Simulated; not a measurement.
# Rh2MnSn, PBE: a self-consistent calculation at fixed positions

Program: an electronic-structure code (development build), plane waves with its own PAW datasets. The cell matches entry 1522970 of the Crystallography Open Database, at 0.993 times its volume per atom.

## Input

Lengths are in Å, energies in eV and positions fractional. Keys for the starting density, mixing and convergence are left out.

```yaml
crystal:
  lattice:
    - [0.0, 3.118357, 3.118357]
    - [3.118357, 0.0, 3.118357]
    - [3.118357, 3.118357, 0.0]
  atoms:
    - { symbol: Rh, position: [0.25, 0.25, 0.25] }
    - { symbol: Rh, position: [0.75, 0.75, 0.75] }
    - { symbol: Mn, position: [0.0, 0.0, 0.0] }
    - { symbol: Sn, position: [0.5, 0.5, 0.5] }
kpoints:
  mp_grid: { grid: [5, 5, 5], shift: [0.0, 0.0, 0.0] }
magnetization:
  spin_polarized: false
scf:
  occupations: { method: fermi_dirac }
  lower_state_search: "off"
hamiltonian:
  pseudopotentials: { kind: paw }
  xc: pbe
basis:
  ecutwfc: 420
```

## Result

- Free energy: -22728.6137 eV per cell, -5682.1534 eV per atom (its zero depends on the PAW datasets)
- Energy extrapolated to zero smearing: -22728.4256 eV per cell
- Valence electrons: 63
- k-points at the start of the run: 10
- Spin: not polarised

Electrons near each atom are the smooth valence density's integral over a sphere (radii in Å: Rh 1.40, Mn 1.40, Sn 1.40). The spheres may overlap, only waves up to 11 Å⁻¹ are summed, and the values aren't ionic charges.

| Atom | Electrons |
|---|---|
| Rh 1 | 16.35 |
| Rh 2 | 16.35 |
| Mn 3 | 14.46 |
| Sn 4 | 12.53 |

Long-wave Fourier components of the smooth valence density, as its integral over the cell times exp(-iG·r), in electrons:

| h k l | d, Å | Re | Im |
|---|---|---|---|
| 0 1 0 | 3.601 | 2.13 | 0.00 |
| 1 0 0 | 3.601 | 2.13 | 0.00 |
| 0 0 1 | 3.601 | 2.13 | 0.00 |
| 1 1 1 | 3.601 | 2.13 | 0.00 |
| 0 1 1 | 3.118 | -3.09 | 0.00 |
| 1 0 1 | 3.118 | -3.09 | 0.00 |
| 1 1 0 | 3.118 | -3.09 | 0.00 |
| 1 -1 0 | 2.205 | 29.5 | 0.00 |
| 0 1 -1 | 2.205 | 29.5 | 0.00 |
| 1 0 -1 | 2.205 | 29.5 | 0.00 |
| 1 2 1 | 2.205 | 29.5 | 0.00 |
| 2 1 1 | 2.205 | 29.5 | 0.00 |
| 1 1 2 | 2.205 | 29.5 | 0.00 |
| 0 2 1 | 1.880 | 2.22 | 0.00 |

This state isn't known to be the ground state.
